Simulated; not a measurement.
# Si4Ta4Rh4, r2SCAN with spin-orbit coupling: a self-consistent calculation at fixed positions

Program: an electronic-structure code (development build), plane waves with its own PAW datasets. The cell is strained, with displaced atoms. It was generated, and needn't be a real material.

## Input

Lengths are in Å, energies in eV and positions fractional. Keys for the starting density, mixing and convergence are left out.

```yaml
crystal:
  lattice:
    - [6.339918, 0.000417, 0.000819]
    - [0.000246, 3.73163, 2.7e-05]
    - [0.000939, 5.3e-05, 7.269589]
  atoms:
    - { symbol: Si, position: [0.780346, 0.266092, 0.627282] }
    - { symbol: Si, position: [0.729272, 0.727201, 0.130581] }
    - { symbol: Si, position: [0.27038, 0.259681, 0.861153] }
    - { symbol: Si, position: [0.224814, 0.745612, 0.368587] }
    - { symbol: Ta, position: [0.029965, 0.258868, 0.176065] }
    - { symbol: Ta, position: [0.480733, 0.732588, 0.680833] }
    - { symbol: Ta, position: [0.522424, 0.261251, 0.33048] }
    - { symbol: Ta, position: [0.966606, 0.761303, 0.825069] }
    - { symbol: Rh, position: [0.149038, 0.263017, 0.579415] }
    - { symbol: Rh, position: [0.343019, 0.754359, 0.04713] }
    - { symbol: Rh, position: [0.64635, 0.285349, 0.922758] }
    - { symbol: Rh, position: [0.863404, 0.733931, 0.426901] }
kpoints:
  mp_grid: { grid: [3, 5, 3], shift: [0.5, 0.0, 0.0] }
magnetization:
  noncollinear: true
  spin_orbit: true
scf:
  occupations: { method: fermi_dirac, width: 0.0209 }
hamiltonian:
  pseudopotentials: { kind: paw_fr }
  xc: r2scan
basis:
  ecutwfc: 500
```

## Result

- Free energy: -67880.3533 eV per cell, -5656.6961 eV per atom (its zero depends on the PAW datasets)
- Energy extrapolated to zero smearing: -67880.3517 eV per cell
- Valence electrons: 136
- k-points at the start of the run: 23
- Spin: spinor wavefunctions, with every site's spin moment under 0.01 μB

Electrons near each atom are the smooth valence density's integral over a sphere (radii in Å: Si 1.40, Ta 1.40, Rh 1.40). The spheres may overlap, only waves up to 11 Å⁻¹ are summed, and the values aren't ionic charges.

| Atom | Electrons |
|---|---|
| Si 1 | 4.31 |
| Si 2 | 4.16 |
| Si 3 | 4.49 |
| Si 4 | 4.15 |
| Ta 5 | 11.21 |
| Ta 6 | 11.25 |
| Ta 7 | 11.15 |
| Ta 8 | 11.25 |
| Rh 9 | 16.88 |
| Rh 10 | 16.76 |
| Rh 11 | 16.84 |
| Rh 12 | 16.84 |

Long-wave Fourier components of the smooth valence density, as the integral over the cell of the density times exp(-iG·r), in electrons:

| h k l | d, Å | Re | Im |
|---|---|---|---|
| 0 0 1 | 7.270 | 0.85 | 3.67 |
| 1 0 0 | 6.340 | 1.38 | -0.91 |
| 1 0 1 | 4.779 | -13.6 | -3.10 |
| 1 0 -1 | 4.777 | -14.6 | 1.22 |
| 0 1 0 | 3.732 | -6.72 | 0.22 |
| 0 0 2 | 3.635 | 11.9 | 3.46 |
| 0 1 1 | 3.320 | -1.95 | 0.82 |
| 0 1 -1 | 3.320 | 2.96 | 2.15 |
| 1 1 0 | 3.216 | 1.08 | -1.33 |
| 1 -1 0 | 3.216 | 1.82 | -3.47 |
| 2 0 0 | 3.170 | 9.06 | 0.00 |
| 1 0 2 | 3.154 | -26.4 | -4.81 |
| 1 0 -2 | 3.153 | 24.7 | 0.17 |
| 1 1 1 | 2.941 | 28.8 | -0.62 |

This state isn't known to be the ground state.
